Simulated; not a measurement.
# GeO4, a composed functional: a self-consistent calculation at fixed positions

Program: an electronic-structure code (development build), plane waves with its own PAW datasets. The system is an isolated atom, molecule or cluster in a periodic box.

## Input

Lengths are in Å, energies in eV and positions fractional. Keys for the starting density, mixing and convergence are left out.

```yaml
crystal:
  lattice:
    - [10.353031, 0.0, 0.0]
    - [0.0, 10.353031, 0.0]
    - [0.0, 0.0, 10.353031]
  atoms:
    - { symbol: Ge, position: [0.5, 0.5, 0.5] }
    - { symbol: O, position: [0.520966906, 0.431077295, 0.365041091] }
    - { symbol: O, position: [0.479033094, 0.431077295, 0.634958909] }
    - { symbol: O, position: [0.363997443, 0.590789318, 0.495278406] }
    - { symbol: O, position: [0.636002557, 0.590789318, 0.504721594] }
kpoints:
  mp_grid: { grid: [1, 1, 1], shift: [0.0, 0.0, 0.0] }
magnetization:
  spin_polarized: false
scf:
  occupations: { method: fermi_dirac }
  lower_state_search: "off"
hamiltonian:
  pseudopotentials: { kind: paw }
  xc: { exchange: r2scan, correlation: pbe }
basis:
  ecutwfc: 500
```

## Result

- Free energy: -6560.5256 eV per cell, -1312.1051 eV per atom (its zero depends on the PAW datasets)
- Energy extrapolated to zero smearing: -6560.3189 eV per cell
- Valence electrons: 38
- k-points at the start of the run: 1
- Spin: not polarised

Electrons near each atom are the smooth valence density's integral over a sphere (radii in Å: Ge 1.40, O 0.95). The spheres may overlap, only waves up to 11 Å⁻¹ are summed, and the values aren't ionic charges.

| Atom | Electrons |
|---|---|
| Ge 1 | 16.73 |
| O 2 | 5.62 |
| O 3 | 5.62 |
| O 4 | 5.47 |
| O 5 | 5.47 |

Long-wave Fourier components of the smooth valence density, as its integral over the cell times exp(-iG·r), in electrons:

| h k l | d, Å | Re | Im |
|---|---|---|---|
| 0 0 1 | 10.353 | -32.7 | 0.00 |
| 0 1 0 | 10.353 | -33.8 | 1.42 |
| 1 0 0 | 10.353 | -32.5 | 0.00 |
| 0 1 1 | 7.321 | 29.1 | -3.06 |
| 0 1 -1 | 7.321 | 29.1 | -3.06 |
| 1 0 1 | 7.321 | 28.5 | 0.00 |
| 1 0 -1 | 7.321 | 26.6 | 0.00 |
| 1 1 0 | 7.321 | 29.3 | 0.76 |
| 1 -1 0 | 7.321 | 29.3 | -0.76 |
| 1 1 1 | 5.977 | -25.7 | 0.27 |
| 1 1 -1 | 5.977 | -24.1 | 1.49 |
| 1 -1 1 | 5.977 | -25.7 | -0.27 |
| 1 -1 -1 | 5.977 | -24.1 | -1.49 |
| 0 0 2 | 5.176 | 21.1 | 0.00 |

This state isn't known to be the ground state.
